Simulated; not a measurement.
# ZnCa2N2, PBE: a self-consistent calculation at fixed positions

Program: an electronic-structure code (development build), plane waves with its own PAW datasets. The cell is strained, with displaced atoms. It was generated, and needn't be a real material.

## Input

Lengths are in Å, energies in eV and positions fractional. Keys for the starting density, mixing and convergence are left out.

```yaml
crystal:
  lattice:
    - [-0.023625, 3.534667, 0.002349]
    - [3.753682, -0.023625, 0.094517]
    - [1.698094, 1.751372, -6.448086]
  atoms:
    - { symbol: Zn, position: [0.022439, 0.006556, 0.996784] }
    - { symbol: Ca, position: [0.205969, 0.317604, 0.325876] }
    - { symbol: Ca, position: [0.676527, 0.611003, 0.669287] }
    - { symbol: "N", position: [0.131361, 0.116934, 0.716584] }
    - { symbol: "N", position: [0.847995, 0.849514, 0.308447] }
kpoints:
  mp_grid: { grid: [5, 5, 3], shift: [0.5, 0.5, 0.5] }
magnetization:
  spin_polarized: false
scf:
  occupations: { method: cold, width: 0.0736 }
  lower_state_search: "off"
hamiltonian:
  pseudopotentials: { kind: paw }
  xc: pbe
basis:
  ecutwfc: 420
```

## Result

- Free energy: -7723.4131 eV per cell, -1544.6826 eV per atom (its zero depends on the PAW datasets)
- Energy extrapolated to zero smearing: -7723.4131 eV per cell
- Valence electrons: 42
- k-points at the start of the run: 38
- Spin: not polarised

Electrons near each atom are the smooth valence density's integral over a sphere (radii in Å: Zn 1.40, Ca 1.40, N 1.02). The spheres may overlap, only waves up to 11 Å⁻¹ are summed, and the values aren't ionic charges.

| Atom | Electrons |
|---|---|
| Zn 1 | 11.70 |
| Ca 2 | 8.67 |
| Ca 3 | 8.56 |
| N 4 | 4.76 |
| N 5 | 4.74 |

Long-wave Fourier components of the smooth valence density, as the integral over the cell of the density times exp(-iG·r), in electrons:

| h k l | d, Å | Re | Im |
|---|---|---|---|
| 0 0 1 | 6.490 | 0.07 | 0.29 |
| 0 1 0 | 3.652 | 6.98 | -1.55 |
| 0 1 1 | 3.555 | 8.17 | -1.37 |
| 1 0 0 | 3.412 | 12.7 | -1.36 |
| 1 0 1 | 3.409 | 3.67 | -5.04 |
| 0 0 2 | 3.245 | -4.39 | 1.21 |
| 0 1 -1 | 2.908 | 12.8 | 0.62 |
| 0 1 2 | 2.765 | 12.0 | 2.97 |
| 1 0 -1 | 2.740 | 11.1 | 1.24 |
| 1 0 2 | 2.735 | 10.3 | 3.35 |
| 1 -1 0 | 2.589 | 21.9 | 0.19 |
| 1 1 1 | 2.555 | 20.8 | 4.48 |
| 1 -1 1 | 2.433 | 6.53 | -0.34 |
| 1 1 0 | 2.407 | 0.71 | -5.24 |

This state isn't known to be the ground state.
